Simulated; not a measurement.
# Co2ScSn, PBE: a self-consistent calculation at fixed positions

Program: an electronic-structure code (development build), plane waves with its own PAW datasets. The cell is a slab in vacuum. It was generated, and needn't be a real material.

## Input

Lengths are in Å, energies in eV and positions fractional. Keys for the starting density, mixing and convergence are left out.

```yaml
crystal:
  lattice:
    - [4.221243, 0.0, 0.0]
    - [2.113662, -3.822844, 0.0]
    - [0.0, 0.0, 13.048818]
  atoms:
    - { symbol: Co, position: [0.490312, 0.500057, 0.218618] }
    - { symbol: Co, position: [0.148, 0.142599, 0.100991] }
    - { symbol: Sc, position: [0.463443, 0.505452, 0.019203] }
    - { symbol: Sn, position: [0.846023, 0.805697, 0.156811] }
kpoints:
  mp_grid: { grid: [5, 5, 1], shift: [0.0, 0.5, 0.0] }
magnetization:
  spin_polarized: false
scf:
  occupations: { method: fermi_dirac }
  lower_state_search: "off"
hamiltonian:
  pseudopotentials: { kind: paw }
  xc: pbe
basis:
  ecutwfc: 420
```

## Result

- Free energy: -18410.1211 eV per cell, -4602.5303 eV per atom (its zero depends on the PAW datasets)
- Energy extrapolated to zero smearing: -18410.0409 eV per cell
- Valence electrons: 59
- k-points at the start of the run: 13
- Spin: not polarised

Electrons near each atom are the smooth valence density's integral over a sphere (radii in Å: Co 1.39, Sc 1.40, Sn 1.40). The spheres may overlap, only waves up to 11 Å⁻¹ are summed, and the values aren't ionic charges.

| Atom | Electrons |
|---|---|
| Co 1 | 16.41 |
| Co 2 | 16.66 |
| Sc 3 | 9.55 |
| Sn 4 | 12.52 |

Long-wave Fourier components of the smooth valence density, as its integral over the cell times exp(-iG·r), in electrons:

| h k l | d, Å | Re | Im |
|---|---|---|---|
| 0 0 1 | 13.049 | 34.7 | -38.9 |
| 0 0 2 | 6.524 | -5.37 | -34.9 |
| 0 0 3 | 4.350 | -15.6 | -6.78 |
| 0 1 0 | 3.823 | -9.20 | -1.57 |
| 1 1 0 | 3.697 | 11.8 | -3.48 |
| 1 0 0 | 3.694 | -7.05 | -5.83 |
| 0 1 1 | 3.669 | -0.03 | 3.06 |
| 0 1 -1 | 3.669 | -2.27 | -10.2 |
| 1 1 1 | 3.557 | 3.34 | -12.7 |
| 1 1 -1 | 3.557 | 4.42 | 2.72 |
| 1 0 1 | 3.554 | -1.19 | -1.43 |
| 1 0 -1 | 3.554 | 1.11 | -11.4 |
| 0 1 2 | 3.298 | 4.77 | -9.80 |
| 0 1 -2 | 3.298 | 9.02 | -2.43 |

This state isn't known to be the ground state.
